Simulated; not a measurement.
# O3PrCr, PBE +U: a self-consistent calculation at fixed positions

Program: an electronic-structure code (development build), plane waves with its own PAW datasets. The cell is strained, with displaced atoms. It was generated, and needn't be a real material.

## Input

Lengths are in Å, energies in eV and positions fractional. Keys for the starting density, mixing and convergence are left out.

```yaml
crystal:
  lattice:
    - [3.847655, 0.055239, -0.024245]
    - [0.055239, 4.122197, 0.006194]
    - [-0.024245, 0.006194, 3.815644]
  atoms:
    - { symbol: O, position: [0.501497, 0.53078, 0.933574] }
    - { symbol: O, position: [0.991406, 0.493151, 0.495225] }
    - { symbol: O, position: [0.510112, 0.009434, 0.534442] }
    - { symbol: Pr, position: [0.009449, 0.008733, 0.01653], spin: 2.0 }
    - { symbol: Cr, position: [0.521831, 0.524928, 0.500189], spin: 3.0 }
kpoints:
  mp_grid: { grid: [5, 5, 5], shift: [0.5, 0.0, 0.5] }
magnetization:
  spin_polarized: true
scf:
  occupations: { method: cold, width: 0.0374 }
hamiltonian:
  pseudopotentials: { kind: paw }
  xc: pbe
  hubbard:
    sites:
      - { species: Cr, l: d, u_eff: 2.95 }
      - { species: Pr, l: f, u_eff: 3.48 }
    projectors: all-electron-ortho-atomic
basis:
  ecutwfc: 420
```

## Result

- Free energy: -12016.6701 eV per cell, -2403.3340 eV per atom (its zero depends on the PAW datasets)
- Energy extrapolated to zero smearing: -12016.6701 eV per cell
- Valence electrons: 45
- k-points at the start of the run: 63
- Spin: collinear
- Total spin moment of the cell: about 5.0 μB

Electrons near each atom are the smooth valence density's integral over a sphere (radii in Å: O 0.95, Pr 1.40, Cr 1.40). The spheres may overlap, only waves up to 11 Å⁻¹ are summed, and the values aren't ionic charges. The spin moments are the program's own, from other spheres that don't overlap.

| Atom | Electrons | Spin moment, μB |
|---|---|---|
| O 1 | 5.83 | 0.01 |
| O 2 | 5.75 | 0.01 |
| O 3 | 5.68 | -0.03 |
| Pr 4 | 10.21 | 2.01 |
| Cr 5 | 14.91 | 2.00 |

Long-wave Fourier components of the smooth valence density, as the integral over the cell of the density times exp(-iG·r), in electrons:

| h k l | d, Å | Re | Im |
|---|---|---|---|
| 0 1 0 | 4.121 | -8.11 | 1.75 |
| 1 0 0 | 3.846 | -8.21 | 1.66 |
| 0 0 1 | 3.815 | -8.67 | 2.26 |
| 1 1 0 | 2.852 | 9.32 | -3.99 |
| 0 1 1 | 2.804 | 9.69 | -1.66 |
| 0 1 -1 | 2.795 | 10.3 | 0.74 |
| 1 -1 0 | 2.774 | 9.42 | 0.92 |
| 1 0 -1 | 2.726 | 9.52 | 1.34 |
| 1 0 1 | 2.692 | 9.19 | -5.16 |
| 1 1 -1 | 2.292 | 6.32 | 0.65 |
| 1 1 1 | 2.276 | 6.54 | 1.52 |
| 1 -1 -1 | 2.256 | 6.28 | 0.02 |
| 1 -1 1 | 2.231 | 5.61 | 0.89 |
| 0 2 0 | 2.061 | 18.4 | -3.71 |

This state isn't known to be the ground state. An open f shell has many self-consistent states, and a run often ends in a higher one.
